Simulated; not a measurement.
# HoBaFe2O5, PBE +U: a self-consistent calculation at fixed positions

Program: an electronic-structure code (development build), plane waves with its own PAW datasets. The cell is strained, with displaced atoms. It was generated, and needn't be a real material.

## Input

Lengths are in Å, energies in eV and positions fractional. Keys for the starting density, mixing and convergence are left out.

```yaml
crystal:
  lattice:
    - [3.81387, 0.028463, 0.058065]
    - [0.02836, 3.870839, 0.040294]
    - [0.111646, 0.077758, 7.495372]
  atoms:
    - { symbol: Ho, position: [0.98542, 0.951179, 0.509501], spin: 4.0 }
    - { symbol: Ba, position: [0.004397, 0.032583, 0.990237] }
    - { symbol: Fe, position: [0.472276, 0.502091, 0.280621], spin: -4.0 }
    - { symbol: Fe, position: [0.496928, 0.488138, 0.746124], spin: 4.0 }
    - { symbol: O, position: [0.481798, 0.501747, 0.990378] }
    - { symbol: O, position: [0.509182, 0.018121, 0.309444] }
    - { symbol: O, position: [0.534533, 0.036362, 0.687408] }
    - { symbol: O, position: [0.068644, 0.515139, 0.311631] }
    - { symbol: O, position: [0.086635, 0.481766, 0.692583] }
kpoints:
  mp_grid: { grid: [5, 5, 3], shift: [0.5, 0.0, 0.5] }
magnetization:
  spin_polarized: true
scf:
  occupations: { method: fermi_dirac, width: 0.0801 }
hamiltonian:
  pseudopotentials: { kind: paw }
  xc: pbe
  hubbard:
    sites:
      - { species: Fe, l: d, u_eff: 4.46 }
      - { species: Ho, l: f, u_eff: 4.35 }
    projectors: all-electron-ortho-atomic
basis:
  ecutwfc: 420
```

## Result

- Free energy: -29065.8622 eV per cell, -3229.5402 eV per atom (its zero depends on the PAW datasets)
- Energy extrapolated to zero smearing: -29065.8552 eV per cell
- Valence electrons: 93
- k-points at the start of the run: 38
- Spin: collinear
- Total spin moment of the cell: about 4.0 μB

Electrons near each atom are the smooth valence density's integral over a sphere (radii in Å: Ho 1.40, Ba 1.40, Fe 1.40, O 0.95). The spheres may overlap, only waves up to 11 Å⁻¹ are summed, and the values aren't ionic charges. The spin moments are the program's own, from other spheres that don't overlap.

| Atom | Electrons | Spin moment, μB |
|---|---|---|
| Ho 1 | 18.94 | 3.90 |
| Ba 2 | 7.44 | 0.00 |
| Fe 3 | 17.11 | -2.43 |
| Fe 4 | 17.27 | 2.54 |
| O 5 | 5.74 | 0.04 |
| O 6 | 5.72 | 0.01 |
| O 7 | 5.78 | 0.01 |
| O 8 | 5.96 | -0.07 |
| O 9 | 5.87 | 0.03 |

Long-wave Fourier components of the smooth valence density, as its integral over the cell times exp(-iG·r), in electrons:

| h k l | d, Å | Re | Im |
|---|---|---|---|
| 0 0 1 | 7.492 | -16.9 | 2.28 |
| 0 1 0 | 3.870 | -10.8 | 1.13 |
| 1 0 0 | 3.812 | -11.0 | -5.14 |
| 0 0 2 | 3.746 | -13.7 | 3.53 |
| 0 1 1 | 3.467 | -9.78 | -4.26 |
| 1 0 1 | 3.439 | -14.2 | -0.07 |
| 0 1 -1 | 3.410 | -14.4 | -5.03 |
| 1 0 -1 | 3.357 | -9.91 | -0.87 |
| 1 1 0 | 2.736 | 24.2 | 13.9 |
| 0 1 2 | 2.719 | 30.5 | -0.29 |
| 1 0 2 | 2.713 | 33.1 | -0.13 |
| 1 -1 0 | 2.697 | 24.5 | 3.49 |
| 0 1 -2 | 2.664 | 31.0 | 10.2 |
| 1 0 -2 | 2.633 | 29.9 | 9.14 |

This state isn't known to be the ground state. An open f shell has many self-consistent states, and a run often ends in a higher one.
